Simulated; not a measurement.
# LuBi2O4BrCl, PBE: a self-consistent calculation at fixed positions

Program: an electronic-structure code (development build), plane waves with its own PAW datasets. The cell is a crystal's, with a point defect. It was generated, and needn't be a real material.

## Input

Lengths are in Å, energies in eV and positions fractional. Keys for the starting density, mixing and convergence are left out.

```yaml
crystal:
  lattice:
    - [4.119182, 0.061678, 0.033052]
    - [0.061678, 4.004952, -0.011344]
    - [0.078483, -0.026936, 9.348459]
  atoms:
    - { symbol: Lu, position: [0.026822, 0.952434, 0.017421] }
    - { symbol: Bi, position: [0.430426, 0.573578, 0.711969] }
    - { symbol: Bi, position: [0.518225, 0.50637, 0.270203] }
    - { symbol: O, position: [0.524796, 0.991354, 0.871274] }
    - { symbol: O, position: [0.025542, 0.522422, 0.84772] }
    - { symbol: O, position: [0.447643, 0.057042, 0.153575] }
    - { symbol: O, position: [0.947135, 0.518748, 0.12039] }
    - { symbol: Br, position: [0.973624, 0.959409, 0.488689] }
    - { symbol: Cl, position: [0.965685, 0.497279, 0.430432] }
kpoints:
  mp_grid: { grid: [5, 5, 2], shift: [0.0, 0.0, 0.5] }
magnetization:
  spin_polarized: false
scf:
  occupations: { method: fermi_dirac }
  lower_state_search: "off"
hamiltonian:
  pseudopotentials: { kind: paw }
  xc: pbe
basis:
  ecutwfc: 420
```

## Result

- Free energy: -45654.1219 eV per cell, -5072.6802 eV per atom (its zero depends on the PAW datasets)
- Energy extrapolated to zero smearing: -45654.0693 eV per cell
- Valence electrons: 93
- k-points at the start of the run: 25
- Spin: not polarised

Electrons near each atom are the smooth valence density's integral over a sphere (radii in Å: Lu 1.40, Bi 1.40, O 0.95, Br 1.40, Cl 1.28). The spheres may overlap, only waves up to 11 Å⁻¹ are summed, and the values aren't ionic charges.

| Atom | Electrons |
|---|---|
| Lu 1 | 22.99 |
| Bi 2 | 12.71 |
| Bi 3 | 12.89 |
| O 4 | 5.53 |
| O 5 | 5.59 |
| O 6 | 5.66 |
| O 7 | 5.70 |
| Br 8 | 6.81 |
| Cl 9 | 6.98 |

Long-wave Fourier components of the smooth valence density, as its integral over the cell times exp(-iG·r), in electrons:

| h k l | d, Å | Re | Im |
|---|---|---|---|
| 0 0 1 | 9.347 | 21.5 | -5.82 |
| 0 0 2 | 4.674 | 4.24 | -2.06 |
| 1 0 0 | 4.117 | 9.08 | -4.76 |
| 0 1 0 | 4.003 | -1.02 | 11.4 |
| 1 0 1 | 3.791 | 19.6 | -5.59 |
| 1 0 -1 | 3.745 | 9.78 | -1.48 |
| 0 1 -1 | 3.688 | 26.1 | 3.73 |
| 0 1 1 | 3.672 | 16.4 | 3.52 |
| 0 0 3 | 3.116 | 5.75 | -8.83 |
| 1 0 2 | 3.115 | 33.9 | 1.31 |
| 1 0 -2 | 3.064 | 39.3 | 0.92 |
| 0 1 -2 | 3.050 | 29.4 | 6.37 |
| 0 1 2 | 3.031 | 30.9 | -1.21 |
| 1 1 0 | 2.915 | 13.6 | 2.05 |

This state isn't known to be the ground state.
